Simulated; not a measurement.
# V2O4, r2SCAN +U: a self-consistent calculation at fixed positions

Program: an electronic-structure code (development build), plane waves with its own PAW datasets. The cell is a known structure type with other elements put in, at an estimated volume. It was generated, and needn't be a real material.

## Input

Lengths are in Å, energies in eV and positions fractional. Keys for the starting density, mixing and convergence are left out.

```yaml
crystal:
  lattice:
    - [4.59477596, 0.0, 0.0]
    - [0.0, 4.59477596, 0.0]
    - [0.0, 0.0, 3.02038368]
  atoms:
    - { symbol: V, position: [0.0, 0.0, 0.0], spin: 1.0 }
    - { symbol: V, position: [0.5, 0.5, 0.5], spin: 1.0 }
    - { symbol: O, position: [0.304, 0.304, 0.0] }
    - { symbol: O, position: [0.696, 0.696, 0.0] }
    - { symbol: O, position: [0.804, 0.196, 0.5] }
    - { symbol: O, position: [0.196, 0.804, 0.5] }
kpoints:
  mp_grid: { grid: [4, 4, 6], shift: [0.0, 0.0, 0.5] }
magnetization:
  spin_polarized: true
scf:
  occupations: { method: fermi_dirac }
hamiltonian:
  pseudopotentials: { kind: paw }
  xc: r2scan
  hubbard:
    projectors: all-electron-ortho-atomic
    sites: [{ species: V, l: d, u_eff: 6.31 }]
basis:
  ecutwfc: 500
```

## Result

- Free energy: -8103.8852 eV per cell, -1350.6475 eV per atom (its zero depends on the PAW datasets)
- Energy extrapolated to zero smearing: -8103.8852 eV per cell
- Valence electrons: 50
- k-points at the start of the run: 18
- Spin: collinear
- Total spin moment of the cell: about 2.0 μB

Electrons near each atom are the smooth valence density's integral over a sphere (radii in Å: V 1.40, O 0.95). The spheres may overlap, only waves up to 11 Å⁻¹ are summed, and the values aren't ionic charges. The spin moments are the program's own, from other spheres that don't overlap.

| Atom | Electrons | Spin moment, μB |
|---|---|---|
| V 1 | 12.72 | 0.97 |
| V 2 | 12.72 | 0.97 |
| O 3 | 5.78 | -0.10 |
| O 4 | 5.78 | -0.10 |
| O 5 | 5.78 | -0.10 |
| O 6 | 5.78 | -0.10 |

Long-wave Fourier components of the smooth valence density, as its integral over the cell times exp(-iG·r), in electrons:

| h k l | d, Å | Re | Im |
|---|---|---|---|
| 1 1 0 | 3.249 | 19.0 | 0.00 |
| 1 -1 0 | 3.249 | 19.0 | 0.00 |
| 0 1 1 | 2.524 | 8.74 | 0.00 |
| 0 1 -1 | 2.524 | 8.74 | 0.00 |
| 1 0 1 | 2.524 | 8.74 | 0.00 |
| 1 0 -1 | 2.524 | 8.74 | 0.00 |
| 0 2 0 | 2.297 | 1.81 | 0.00 |
| 2 0 0 | 2.297 | 1.81 | 0.00 |
| 1 1 1 | 2.212 | -12.3 | 0.00 |
| 1 1 -1 | 2.212 | -12.3 | 0.00 |
| 1 -1 1 | 2.212 | 12.3 | 0.00 |
| 1 -1 -1 | 2.212 | 12.3 | 0.00 |
| 1 2 0 | 2.055 | 7.69 | 0.00 |
| 1 -2 0 | 2.055 | -7.69 | 0.00 |

This state isn't known to be the ground state.
